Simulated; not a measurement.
# V4Co4Si4, PBE: a self-consistent calculation at fixed positions

Program: an electronic-structure code (development build), plane waves with its own PAW datasets. The cell is a slab in vacuum. It was generated, and needn't be a real material.

## Input

Lengths are in Å, energies in eV and positions fractional. Keys for the starting density, mixing and convergence are left out.

```yaml
crystal:
  lattice:
    - [6.08641, 0.0, 0.0]
    - [-0.010551, 3.663265, 0.0]
    - [0.0, 0.0, 19.8309]
  atoms:
    - { symbol: V, position: [0.020348, 0.259265, 0.11465] }
    - { symbol: V, position: [0.47369, 0.712073, 0.290489] }
    - { symbol: V, position: [0.534939, 0.228336, 0.068116] }
    - { symbol: V, position: [0.971124, 0.737179, 0.241426] }
    - { symbol: Co, position: [0.132132, 0.29181, 0.335241] }
    - { symbol: Co, position: [0.350281, 0.739981, 0.152991] }
    - { symbol: Co, position: [0.65343, 0.24676, 0.198091] }
    - { symbol: Co, position: [0.844832, 0.771424, 0.026139] }
    - { symbol: Si, position: [0.280219, 0.255988, 0.218767] }
    - { symbol: Si, position: [0.212084, 0.736976, 0.039986] }
    - { symbol: Si, position: [0.763719, 0.244669, 0.308024] }
    - { symbol: Si, position: [0.741021, 0.735401, 0.136923] }
kpoints:
  mp_grid: { grid: [3, 5, 1], shift: [0.0, 0.0, 0.0] }
magnetization:
  spin_polarized: false
scf:
  occupations: { method: fermi_dirac }
  lower_state_search: "off"
hamiltonian:
  pseudopotentials: { kind: paw }
  xc: pbe
basis:
  ecutwfc: 420
```

## Result

- Free energy: -34695.3897 eV per cell, -2891.2825 eV per atom (its zero depends on the PAW datasets)
- Energy extrapolated to zero smearing: -34695.1067 eV per cell
- Valence electrons: 136
- k-points at the start of the run: 8
- Spin: not polarised

Electrons near each atom are the smooth valence density's integral over a sphere (radii in Å: V 1.40, Co 1.39, Si 1.40). The spheres may overlap, only waves up to 11 Å⁻¹ are summed, and the values aren't ionic charges.

| Atom | Electrons |
|---|---|
| V 1 | 12.14 |
| V 2 | 12.00 |
| V 3 | 11.97 |
| V 4 | 12.10 |
| Co 5 | 16.40 |
| Co 6 | 17.08 |
| Co 7 | 17.25 |
| Co 8 | 16.59 |
| Si 9 | 3.87 |
| Si 10 | 3.38 |
| Si 11 | 3.55 |
| Si 12 | 4.05 |

Long-wave Fourier components of the smooth valence density, as its integral over the cell times exp(-iG·r), in electrons:

| h k l | d, Å | Re | Im |
|---|---|---|---|
| 0 0 1 | 19.831 | 47.6 | -97.5 |
| 0 0 2 | 9.915 | -27.9 | -37.5 |
| 0 0 3 | 6.610 | 4.84 | -3.91 |
| 1 0 0 | 6.086 | 1.60 | 2.99 |
| 1 0 1 | 5.819 | -6.81 | 17.2 |
| 1 0 -1 | 5.819 | 1.54 | 12.1 |
| 1 0 2 | 5.187 | 17.2 | 21.3 |
| 1 0 -2 | 5.187 | -2.95 | -0.64 |
| 0 0 4 | 4.958 | 1.52 | -20.1 |
| 1 0 3 | 4.478 | 12.9 | -2.55 |
| 1 0 -3 | 4.478 | 19.5 | 4.39 |
| 0 0 5 | 3.966 | -2.86 | 0.14 |
| 1 0 4 | 3.844 | -2.49 | 14.5 |
| 1 0 -4 | 3.844 | 6.05 | 34.0 |

This state isn't known to be the ground state.
